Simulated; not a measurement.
# Hg4Gd4, r2SCAN: a self-consistent calculation at fixed positions

Program: an electronic-structure code (development build), plane waves with its own PAW datasets. The cell is a crystal's, with a point defect. It was generated, and needn't be a real material.

## Input

Lengths are in Å, energies in eV and positions fractional. Keys for the starting density, mixing and convergence are left out.

```yaml
crystal:
  lattice:
    - [7.385674, 3.597765, 0.125024]
    - [0.083454, 7.028621, -0.086411]
    - [0.084115, -0.043205, 3.768447]
  atoms:
    - { symbol: Hg, position: [0.97616, 0.021291, 0.991683] }
    - { symbol: Gd, position: [0.97871, 0.49517, 0.0188] }
    - { symbol: Gd, position: [0.513844, 0.223417, 0.950226] }
    - { symbol: Gd, position: [0.491149, 0.751778, 0.964148] }
    - { symbol: Hg, position: [0.225727, 0.158578, 0.533498] }
    - { symbol: Gd, position: [0.268709, 0.612176, 0.472879] }
    - { symbol: Hg, position: [0.736931, 0.39414, 0.521266] }
    - { symbol: Hg, position: [0.759503, 0.848087, 0.524938] }
kpoints:
  mp_grid: { grid: [3, 3, 5], shift: [0.0, 0.0, 0.0] }
magnetization:
  spin_polarized: false
scf:
  occupations: { method: fermi_dirac, width: 0.0396 }
  lower_state_search: standard
hamiltonian:
  pseudopotentials: { kind: paw }
  xc: r2scan
basis:
  ecutwfc: 500
```

## Result

- Free energy: -92666.3297 eV per cell, -11583.2912 eV per atom (its zero depends on the PAW datasets)
- Energy extrapolated to zero smearing: -92666.3058 eV per cell
- Valence electrons: 152
- k-points at the start of the run: 23
- Spin: not polarised

Electrons near each atom are the smooth valence density's integral over a sphere (radii in Å: Hg 1.40, Gd 1.40). The spheres may overlap, only waves up to 11 Å⁻¹ are summed, and the values aren't ionic charges.

| Atom | Electrons |
|---|---|
| Hg 1 | 18.60 |
| Gd 2 | 15.98 |
| Gd 3 | 15.97 |
| Gd 4 | 16.00 |
| Hg 5 | 18.73 |
| Gd 6 | 16.01 |
| Hg 7 | 18.78 |
| Hg 8 | 18.77 |

Long-wave Fourier components of the smooth valence density, as the integral over the cell of the density times exp(-iG·r), in electrons:

| h k l | d, Å | Re | Im |
|---|---|---|---|
| 1 0 0 | 7.337 | 2.45 | 7.83 |
| 1 1 0 | 6.397 | -1.77 | -5.48 |
| 0 1 0 | 6.278 | -1.04 | -3.97 |
| 2 1 0 | 4.060 | -2.79 | -2.20 |
| 1 -1 0 | 3.970 | 8.91 | 3.19 |
| 0 0 1 | 3.765 | -4.67 | 11.2 |
| 2 0 0 | 3.668 | -4.47 | 4.60 |
| 1 2 0 | 3.513 | -3.88 | 5.56 |
| 1 0 1 | 3.413 | -0.79 | -4.85 |
| 0 1 -1 | 3.289 | 4.19 | -5.89 |
| 1 0 -1 | 3.289 | 5.42 | 7.33 |
| 1 1 -1 | 3.248 | 3.01 | 2.85 |
| 1 1 1 | 3.241 | 6.99 | -1.27 |
| 2 2 0 | 3.199 | 6.02 | -0.61 |

This state isn't known to be the ground state. Spin polarisation was switched off, and a magnetic state may lie much lower.
